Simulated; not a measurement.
# CH3Cl, PBE: a self-consistent calculation at fixed positions

Program: an electronic-structure code (development build), plane waves with its own PAW datasets. The system is an isolated atom, molecule or cluster in a periodic box.

## Input

Lengths are in Å, energies in eV and positions fractional. Keys for the starting density, mixing and convergence are left out.

```yaml
crystal:
  lattice:
    - [11.928026, 0.0, 0.0]
    - [0.0, 11.830428, 0.0]
    - [0.0, 0.0, 12.450575]
  atoms:
    - { symbol: C, position: [0.502008202, 0.508551708, 0.469835247] }
    - { symbol: H, position: [0.569070929, 0.565515872, 0.471818467] }
    - { symbol: Cl, position: [0.430929071, 0.485616887, 0.587156955] }
    - { symbol: H, position: [0.530587348, 0.434484128, 0.436419313] }
    - { symbol: H, position: [0.436827381, 0.542918215, 0.412843045] }
kpoints:
  mp_grid: { grid: [1, 1, 1], shift: [0.0, 0.0, 0.0] }
magnetization:
  spin_polarized: false
scf:
  occupations: { method: fermi_dirac, width: 0.0126 }
  lower_state_search: "off"
hamiltonian:
  pseudopotentials: { kind: paw }
  xc: pbe
basis:
  ecutwfc: 420
```

## Result

- Free energy: -1378.9791 eV per cell, -275.7958 eV per atom (its zero depends on the PAW datasets)
- Energy extrapolated to zero smearing: -1378.9791 eV per cell
- Valence electrons: 14
- k-points at the start of the run: 1
- Spin: not polarised

Electrons near each atom are the smooth valence density's integral over a sphere (radii in Å: C 1.06, H 0.66, Cl 1.28). The spheres may overlap, only waves up to 11 Å⁻¹ are summed, and the values aren't ionic charges.

| Atom | Electrons |
|---|---|
| C 1 | 4.66 |
| H 2 | 0.93 |
| Cl 3 | 6.42 |
| H 4 | 0.96 |
| H 5 | 0.83 |

Long-wave Fourier components of the smooth valence density, as its integral over the cell times exp(-iG·r), in electrons:

| h k l | d, Å | Re | Im |
|---|---|---|---|
| 0 0 1 | 12.451 | -12.2 | 1.85 |
| 1 0 0 | 11.928 | -12.7 | -2.62 |
| 0 1 0 | 11.830 | -13.2 | -0.16 |
| 1 0 1 | 8.613 | 12.4 | 0.61 |
| 1 0 -1 | 8.613 | 9.68 | 3.56 |
| 0 1 1 | 8.576 | 11.9 | -1.68 |
| 0 1 -1 | 8.576 | 11.1 | 1.85 |
| 1 1 0 | 8.400 | 11.7 | 2.64 |
| 1 -1 0 | 8.400 | 12.2 | 2.37 |
| 1 1 1 | 6.963 | -11.9 | -0.81 |
| 1 1 -1 | 6.963 | -8.60 | -3.32 |
| 1 -1 1 | 6.963 | -11.6 | -0.37 |
| 1 -1 -1 | 6.963 | -9.70 | -3.50 |
| 0 0 2 | 6.225 | 7.82 | -2.40 |

This state isn't known to be the ground state.
